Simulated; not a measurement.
# Pb3Nd, PBEsol +U: a self-consistent calculation at fixed positions

Program: an electronic-structure code (development build), plane waves with its own PAW datasets. The cell is a known structure type with other elements put in, at an estimated volume. It was generated, and needn't be a real material.

## Input

Lengths are in Å, energies in eV and positions fractional. Keys for the starting density, mixing and convergence are left out.

```yaml
crystal:
  lattice:
    - [4.795773, 0.0, 0.0]
    - [0.0, 4.795773, 0.0]
    - [0.0, 0.0, 4.795773]
  atoms:
    - { symbol: Pb, position: [0.0, 0.5, 0.5] }
    - { symbol: Pb, position: [0.5, 0.0, 0.5] }
    - { symbol: Pb, position: [0.5, 0.5, 0.0] }
    - { symbol: Nd, position: [0.0, 0.0, 0.0] }
kpoints:
  mp_grid: { grid: [4, 4, 4], shift: [0.5, 0.5, 0.5] }
magnetization:
  spin_polarized: false
scf:
  occupations: { method: fermi_dirac }
hamiltonian:
  pseudopotentials: { kind: paw }
  xc: pbesol
  hubbard:
    projectors: all-electron-ortho-atomic
    sites: [{ species: Nd, l: f, u: 7.37, j: 0.64 }]
basis:
  ecutwfc: 420
```

## Result

- Free energy: -42497.7690 eV per cell, -10624.4422 eV per atom (its zero depends on the PAW datasets)
- Energy extrapolated to zero smearing: -42497.7212 eV per cell
- Valence electrons: 56
- k-points at the start of the run: 32 (the crystal's symmetry wasn't imposed)
- Spin: not polarised

Electrons near each atom are the smooth valence density's integral over a sphere (radii in Å: Pb 1.40, Nd 1.40). The spheres may overlap, only waves up to 11 Å⁻¹ are summed, and the values aren't ionic charges.

| Atom | Electrons |
|---|---|
| Pb 1 | 12.09 |
| Pb 2 | 12.10 |
| Pb 3 | 12.10 |
| Nd 4 | 11.65 |

Eigenvalues of the Hubbard occupation matrices (for one spin):

- Nd 4 4f: 0.00 0.00 0.00 0.00 0.01 0.84 0.95

Long-wave Fourier components of the smooth valence density, as its integral over the cell times exp(-iG·r), in electrons:

| h k l | d, Å | Re | Im |
|---|---|---|---|
| 0 0 1 | 4.796 | -0.59 | 0.00 |
| 0 1 0 | 4.796 | -0.59 | 0.00 |
| 1 0 0 | 4.796 | -0.59 | 0.00 |
| 0 1 1 | 3.391 | -0.83 | 0.00 |
| 0 1 -1 | 3.391 | -0.88 | 0.00 |
| 1 0 1 | 3.391 | -0.86 | 0.00 |
| 1 0 -1 | 3.391 | -0.86 | 0.00 |
| 1 1 0 | 3.391 | -0.86 | 0.00 |
| 1 -1 0 | 3.391 | -0.86 | 0.00 |
| 1 1 1 | 2.769 | 26.4 | 0.00 |
| 1 1 -1 | 2.769 | 26.4 | 0.00 |
| 1 -1 1 | 2.769 | 26.4 | 0.00 |
| 1 -1 -1 | 2.769 | 26.4 | 0.00 |
| 0 0 2 | 2.398 | 21.7 | 0.00 |

This state isn't known to be the ground state.
